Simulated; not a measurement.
# SmCuGa3, PBE: a self-consistent calculation at fixed positions

Program: an electronic-structure code (development build), plane waves with its own PAW datasets. The cell is strained, with displaced atoms. It was generated, and needn't be a real material.

## Input

Lengths are in Å, energies in eV and positions fractional. Keys for the starting density, mixing and convergence are left out.

```yaml
crystal:
  lattice:
    - [0.080718, 4.100417, 0.056803]
    - [4.170473, 0.080718, 0.105153]
    - [1.99166, 2.018216, -4.966045]
  atoms:
    - { symbol: Sm, position: [0.113392, 0.170727, 0.726317] }
    - { symbol: Cu, position: [0.530963, 0.547986, 0.950897] }
    - { symbol: Ga, position: [0.875792, 0.390851, 0.14735] }
    - { symbol: Ga, position: [0.411601, 0.941714, 0.158719] }
    - { symbol: Ga, position: [0.765604, 0.775088, 0.507807] }
kpoints:
  mp_grid: { grid: [5, 5, 4], shift: [0.5, 0.0, 0.0] }
magnetization:
  spin_polarized: true
scf:
  occupations: { method: fermi_dirac }
hamiltonian:
  pseudopotentials: { kind: paw }
  xc: pbe
basis:
  ecutwfc: 420
```

## Result

- Free energy: -26219.5985 eV per cell, -5243.9197 eV per atom (its zero depends on the PAW datasets)
- Energy extrapolated to zero smearing: -26219.4678 eV per cell
- Valence electrons: 74
- k-points at the start of the run: 51
- Spin: collinear
- Total spin moment of the cell: about 5.7 μB

Electrons near each atom are the smooth valence density's integral over a sphere (radii in Å: Sm 1.40, Cu 1.40, Ga 1.40). The spheres may overlap, only waves up to 11 Å⁻¹ are summed, and the values aren't ionic charges. The spin moments are the program's own, from other spheres that don't overlap.

| Atom | Electrons | Spin moment, μB |
|---|---|---|
| Sm 1 | 13.85 | 5.43 |
| Cu 2 | 19.28 | 0.01 |
| Ga 3 | 12.51 | 0.00 |
| Ga 4 | 12.27 | -0.01 |
| Ga 5 | 12.24 | -0.01 |

Long-wave Fourier components of the smooth valence density, as its integral over the cell times exp(-iG·r), in electrons:

| h k l | d, Å | Re | Im |
|---|---|---|---|
| 0 0 1 | 5.041 | 16.1 | -0.22 |
| 0 1 0 | 3.920 | -6.95 | 2.62 |
| 1 0 0 | 3.831 | -8.04 | 8.14 |
| 0 1 1 | 3.781 | -11.3 | -7.31 |
| 1 0 1 | 3.761 | -10.8 | -0.08 |
| 1 1 1 | 2.977 | 14.7 | -10.0 |
| 1 -1 0 | 2.866 | 13.2 | 2.45 |
| 0 1 -1 | 2.683 | -17.4 | -3.43 |
| 1 0 -1 | 2.633 | -19.4 | -6.85 |
| 1 1 0 | 2.629 | -3.71 | -26.8 |
| 1 0 2 | 2.565 | -14.5 | 6.57 |
| 0 1 2 | 2.552 | -19.6 | 8.27 |
| 0 0 2 | 2.520 | 6.52 | -10.5 |
| 1 -1 1 | 2.510 | -10.6 | 23.4 |

This state isn't known to be the ground state. An open f shell has many self-consistent states, and a run often ends in a higher one.
